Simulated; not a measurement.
# Zn2Tl4Zr2S8, PBE: a self-consistent calculation at fixed positions

Program: an electronic-structure code (development build), plane waves with its own PAW datasets. The cell is a known structure type with other elements put in, then strained and with its atoms displaced. It was generated, and needn't be a real material.

## Input

Lengths are in Å, energies in eV and positions fractional. Keys for the starting density, mixing and convergence are left out.

```yaml
crystal:
  lattice:
    - [-0.186144, 8.163519, 0.105396]
    - [7.372567, -4.256878, 0.207604]
    - [1.865431, -0.131908, -6.173817]
  atoms:
    - { symbol: Zn, position: [0.628244, 0.008166, 0.748333] }
    - { symbol: Zn, position: [0.373797, 0.997303, 0.249509] }
    - { symbol: Tl, position: [0.622498, 0.499656, 0.767539] }
    - { symbol: Tl, position: [0.127328, 0.508033, 0.732317] }
    - { symbol: Tl, position: [0.375049, 0.498072, 0.231532] }
    - { symbol: Tl, position: [0.867195, 0.490546, 0.269708] }
    - { symbol: Zr, position: [0.122957, 0.002254, 0.746532] }
    - { symbol: Zr, position: [0.884783, 0.002372, 0.247868] }
    - { symbol: S, position: [0.199637, 0.189996, 0.998326] }
    - { symbol: S, position: [0.007208, 0.804082, 0.502498] }
    - { symbol: S, position: [0.793649, 0.810009, 0.002151] }
    - { symbol: S, position: [0.00447, 0.197023, 0.499868] }
    - { symbol: S, position: [0.441706, 0.210822, 0.536823] }
    - { symbol: S, position: [0.235741, 0.793358, 0.957058] }
    - { symbol: S, position: [0.549495, 0.784973, 0.462651] }
    - { symbol: S, position: [0.76891, 0.220767, 0.029255] }
kpoints:
  mp_grid: { grid: [3, 3, 3], shift: [0.0, 0.5, 0.0] }
magnetization:
  spin_polarized: false
scf:
  occupations: { method: fermi_dirac }
  lower_state_search: "off"
hamiltonian:
  pseudopotentials: { kind: paw }
  xc: pbe
basis:
  ecutwfc: 420
```

## Result

- Free energy: -68009.9796 eV per cell, -4250.6237 eV per atom (its zero depends on the PAW datasets)
- Energy extrapolated to zero smearing: -68009.9570 eV per cell
- Valence electrons: 148
- k-points at the start of the run: 14
- Spin: not polarised

Electrons near each atom are the smooth valence density's integral over a sphere (radii in Å: Zn 1.40, Tl 1.40, Zr 1.40, S 1.32). The spheres may overlap, only waves up to 11 Å⁻¹ are summed, and the values aren't ionic charges.

| Atom | Electrons |
|---|---|
| Zn 1 | 10.74 |
| Zn 2 | 10.74 |
| Tl 3 | 11.21 |
| Tl 4 | 11.20 |
| Tl 5 | 11.21 |
| Tl 6 | 11.19 |
| Zr 7 | 10.21 |
| Zr 8 | 10.13 |
| S 9 | 5.45 |
| S 10 | 5.44 |
| S 11 | 5.43 |
| S 12 | 5.45 |
| S 13 | 5.30 |
| S 14 | 5.29 |
| S 15 | 5.25 |
| S 16 | 5.26 |

Long-wave Fourier components of the smooth valence density, as its integral over the cell times exp(-iG·r), in electrons:

| h k l | d, Å | Re | Im |
|---|---|---|---|
| 1 -1 0 | 7.174 | 4.00 | -0.68 |
| 0 1 0 | 7.040 | 9.26 | -1.00 |
| 1 0 0 | 6.944 | 3.62 | -0.74 |
| 0 0 1 | 6.235 | -0.23 | 0.50 |
| 0 1 1 | 5.397 | -0.18 | 0.00 |
| 1 -1 -1 | 5.113 | -0.87 | 1.09 |
| 1 0 1 | 4.891 | 0.26 | 0.69 |
| 1 0 -1 | 4.423 | -0.65 | 0.53 |
| 1 -1 1 | 4.383 | 0.52 | -0.40 |
| 0 1 -1 | 4.171 | 0.52 | -0.31 |
| 1 -2 0 | 4.135 | -1.12 | -0.20 |
| 2 -1 0 | 4.077 | -1.48 | -0.34 |
| 1 1 0 | 4.003 | -0.30 | -1.07 |
| 1 -2 -1 | 3.901 | -0.57 | -0.03 |

This state isn't known to be the ground state.
